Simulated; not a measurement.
# Ca2F2Zn2Sn2, PBE0: a self-consistent calculation at fixed positions

Program: an electronic-structure code (development build), plane waves with its own PAW datasets. The cell is a known structure type with other elements put in, then strained and with its atoms displaced. It was generated, and needn't be a real material.

## Input

Lengths are in Å, energies in eV and positions fractional. Keys for the starting density, mixing and convergence are left out.

```yaml
crystal:
  lattice:
    - [4.296906, 0.029872, 0.015635]
    - [0.029872, 4.322705, -0.04091]
    - [0.034447, -0.090136, 9.460386]
  atoms:
    - { symbol: Ca, position: [0.779774, 0.720332, 0.3624] }
    - { symbol: Ca, position: [0.189147, 0.247081, 0.653725] }
    - { symbol: F, position: [0.340622, 0.754253, 0.534104] }
    - { symbol: F, position: [0.709548, 0.293251, 0.516852] }
    - { symbol: Zn, position: [0.227099, 0.723208, 0.02358] }
    - { symbol: Zn, position: [0.687807, 0.296653, 0.016777] }
    - { symbol: Sn, position: [0.238759, 0.338929, 0.174992] }
    - { symbol: Sn, position: [0.812375, 0.808984, 0.825245] }
kpoints:
  mp_grid: { grid: [3, 3, 1], shift: [0, 0, 0] }
magnetization:
  spin_polarized: false
scf:
  occupations: { method: methfessel_paxton, width: 0.0383 }
hamiltonian:
  pseudopotentials: { kind: paw }
  xc: pbe0
basis:
  ecutwfc: 420
```

## Result

The hybrid ran on the mesh above. Its free energy and density were then corrected to a 4×4×2 mesh, by adding the change that a PBE run showed between the two meshes.

- Free energy: -23949.9640 eV per cell, -2993.7455 eV per atom (its zero depends on the PAW datasets)
- Valence electrons: 86
- k-points at the start of the run: 5
- Spin: not polarised

Electrons near each atom are the smooth valence density's integral over a sphere (radii in Å: Ca 1.40, F 0.96, Zn 1.40, Sn 1.40). The spheres may overlap, only waves up to 11 Å⁻¹ are summed, and the values aren't ionic charges.

| Atom | Electrons |
|---|---|
| Ca 1 | 8.27 |
| Ca 2 | 8.29 |
| F 3 | 6.71 |
| F 4 | 6.72 |
| Zn 5 | 11.49 |
| Zn 6 | 11.29 |
| Sn 7 | 12.57 |
| Sn 8 | 12.27 |

Long-wave Fourier components of the smooth valence density, as its integral over the cell times exp(-iG·r), in electrons:

| h k l | d, Å | Re | Im |
|---|---|---|---|
| 0 0 1 | 9.459 | 9.99 | -0.16 |
| 0 0 2 | 4.729 | 15.2 | -8.81 |
| 0 1 0 | 4.322 | -9.10 | 1.21 |
| 1 0 0 | 4.296 | 1.34 | -0.26 |
| 0 1 -1 | 3.960 | 2.72 | -9.46 |
| 1 0 1 | 3.923 | -4.62 | 0.75 |
| 0 1 1 | 3.903 | -8.43 | 9.43 |
| 1 0 -1 | 3.901 | 9.40 | -5.67 |
| 0 1 -2 | 3.221 | 17.3 | -5.68 |
| 1 0 2 | 3.192 | -35.3 | 5.16 |
| 1 0 -2 | 3.168 | 15.9 | -1.01 |
| 0 1 2 | 3.160 | -25.4 | 6.88 |
| 0 0 3 | 3.153 | -0.08 | -2.76 |
| 1 1 0 | 3.068 | 2.69 | 7.68 |

This state isn't known to be the ground state.
